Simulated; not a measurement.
# Sc6Al2, PBE: a self-consistent calculation at fixed positions

Program: an electronic-structure code (development build), plane waves with its own PAW datasets. The cell is a known structure type with other elements put in, then strained and with its atoms displaced. It was generated, and needn't be a real material.

## Input

Lengths are in Å, energies in eV and positions fractional. Keys for the starting density, mixing and convergence are left out.

```yaml
crystal:
  lattice:
    - [6.145988, -0.09315, -0.08348]
    - [-3.153665, 5.25539, -0.013731]
    - [-0.067385, -0.051703, 4.942644]
  atoms:
    - { symbol: Sc, position: [0.83077, 0.160669, 0.268789] }
    - { symbol: Sc, position: [0.678518, 0.838278, 0.724932] }
    - { symbol: Sc, position: [0.818695, 0.682491, 0.239487] }
    - { symbol: Sc, position: [0.189233, 0.816176, 0.73018] }
    - { symbol: Sc, position: [0.353506, 0.174118, 0.217996] }
    - { symbol: Sc, position: [0.155602, 0.349198, 0.721538] }
    - { symbol: Al, position: [0.369359, 0.685125, 0.227506] }
    - { symbol: Al, position: [0.664671, 0.314502, 0.768669] }
kpoints:
  mp_grid: { grid: [4, 4, 4], shift: [0.0, 0.0, 0.0] }
magnetization:
  spin_polarized: false
scf:
  occupations: { method: cold, width: 0.0108 }
  lower_state_search: "off"
hamiltonian:
  pseudopotentials: { kind: paw }
  xc: pbe
basis:
  ecutwfc: 420
```

## Result

- Free energy: -13890.7415 eV per cell, -1736.3427 eV per atom (its zero depends on the PAW datasets)
- Energy extrapolated to zero smearing: -13890.7414 eV per cell
- Valence electrons: 72
- k-points at the start of the run: 36
- Spin: not polarised

Electrons near each atom are the smooth valence density's integral over a sphere (radii in Å: Sc 1.40, Al 1.40). The spheres may overlap, only waves up to 11 Å⁻¹ are summed, and the values aren't ionic charges.

| Atom | Electrons |
|---|---|
| Sc 1 | 9.73 |
| Sc 2 | 9.74 |
| Sc 3 | 9.68 |
| Sc 4 | 9.66 |
| Sc 5 | 9.64 |
| Sc 6 | 9.69 |
| Al 7 | 2.23 |
| Al 8 | 2.18 |

Long-wave Fourier components of the smooth valence density, as its integral over the cell times exp(-iG·r), in electrons:

| h k l | d, Å | Re | Im |
|---|---|---|---|
| 1 -1 0 | 5.364 | 5.23 | 2.83 |
| 1 0 0 | 5.220 | 4.87 | 1.44 |
| 0 1 0 | 5.206 | 6.83 | 1.16 |
| 0 0 1 | 4.940 | -2.27 | -0.04 |
| 1 -1 -1 | 3.658 | 12.3 | -0.73 |
| 1 0 -1 | 3.651 | -13.8 | -2.14 |
| 0 1 -1 | 3.623 | 10.6 | 0.75 |
| 1 -1 1 | 3.611 | -10.7 | -7.24 |
| 0 1 1 | 3.545 | -11.1 | -2.44 |
| 1 0 1 | 3.528 | 9.93 | 0.88 |
| 2 -1 0 | 3.071 | -11.5 | 7.58 |
| 1 -2 0 | 3.063 | -10.7 | -1.33 |
| 1 1 0 | 2.982 | -11.4 | 1.98 |
| 2 -2 0 | 2.682 | -14.6 | -0.19 |

This state isn't known to be the ground state.
